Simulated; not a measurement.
# Cl8Ag2Au2, r2SCAN: a self-consistent calculation at fixed positions

Program: an electronic-structure code (development build), plane waves with its own PAW datasets. The cell matches entry 7209314 of the Crystallography Open Database, at 0.986 times its volume per atom.

## Input

Lengths are in Å, energies in eV and positions fractional. Keys for the starting density, mixing and convergence are left out.

```yaml
crystal:
  lattice:
    - [0.0, 4.081403, 0.0]
    - [3.05929, -2.040701, 5.479718]
    - [10.100521, 2.040701, -5.479718]
  atoms:
    - { symbol: Cl, position: [0.3042, 0.1299, 0.1467] }
    - { symbol: Cl, position: [0.821, 0.3701, 0.3533] }
    - { symbol: Cl, position: [0.6958, 0.8701, 0.8533] }
    - { symbol: Cl, position: [0.179, 0.6299, 0.6467] }
    - { symbol: Cl, position: [0.2339, 0.3246, 0.9112] }
    - { symbol: Cl, position: [0.3205, 0.1754, 0.5888] }
    - { symbol: Cl, position: [0.7661, 0.6754, 0.0888] }
    - { symbol: Cl, position: [0.6795, 0.8246, 0.4112] }
    - { symbol: Ag, position: [0.7415, 0.25, 0.75] }
    - { symbol: Ag, position: [0.2585, 0.75, 0.25] }
    - { symbol: Au, position: [0.0, 0.0, 0.0] }
    - { symbol: Au, position: [0.5, 0.5, 0.5] }
kpoints:
  mp_grid: { grid: [5, 3, 2], shift: [0.0, 0.0, 0.0] }
magnetization:
  spin_polarized: false
scf:
  occupations: { method: fermi_dirac }
  lower_state_search: "off"
hamiltonian:
  pseudopotentials: { kind: paw }
  xc: r2scan
basis:
  ecutwfc: 500
```

## Result

- Free energy: -50209.4061 eV per cell, -4184.1172 eV per atom (its zero depends on the PAW datasets)
- Energy extrapolated to zero smearing: -50209.4047 eV per cell
- Valence electrons: 132
- k-points at the start of the run: 16
- Spin: not polarised

Electrons near each atom are the smooth valence density's integral over a sphere (radii in Å: Cl 1.28, Ag 1.40, Au 1.40). The spheres may overlap, only waves up to 11 Å⁻¹ are summed, and the values aren't ionic charges.

| Atom | Electrons |
|---|---|
| Cl 1 | 6.24 |
| Cl 2 | 6.24 |
| Cl 3 | 6.24 |
| Cl 4 | 6.24 |
| Cl 5 | 6.25 |
| Cl 6 | 6.25 |
| Cl 7 | 6.25 |
| Cl 8 | 6.25 |
| Ag 9 | 17.85 |
| Ag 10 | 17.85 |
| Au 11 | 18.09 |
| Au 12 | 18.09 |

Long-wave Fourier components of the smooth valence density, as its integral over the cell times exp(-iG·r), in electrons:

| h k l | d, Å | Re | Im |
|---|---|---|---|
| 0 0 2 | 5.745 | 3.08 | 0.00 |
| 0 1 1 | 5.536 | 63.6 | 0.00 |
| 0 1 -1 | 5.480 | 2.11 | 0.00 |
| 1 -1 0 | 3.829 | 7.02 | 0.00 |
| 1 0 1 | 3.829 | 7.02 | 0.00 |
| 1 0 0 | 3.825 | -3.60 | 0.00 |
| 1 -1 1 | 3.825 | 3.60 | 0.00 |
| 1 0 2 | 3.467 | -14.0 | 0.00 |
| 1 -1 -1 | 3.467 | 14.0 | 0.00 |
| 1 0 -1 | 3.457 | 45.3 | 0.00 |
| 1 -1 2 | 3.457 | 45.3 | 0.00 |
| 0 1 3 | 3.287 | -1.90 | 0.00 |
| 0 1 -3 | 3.252 | 32.7 | 0.00 |
| 0 2 0 | 3.138 | -11.7 | 0.00 |

This state isn't known to be the ground state.
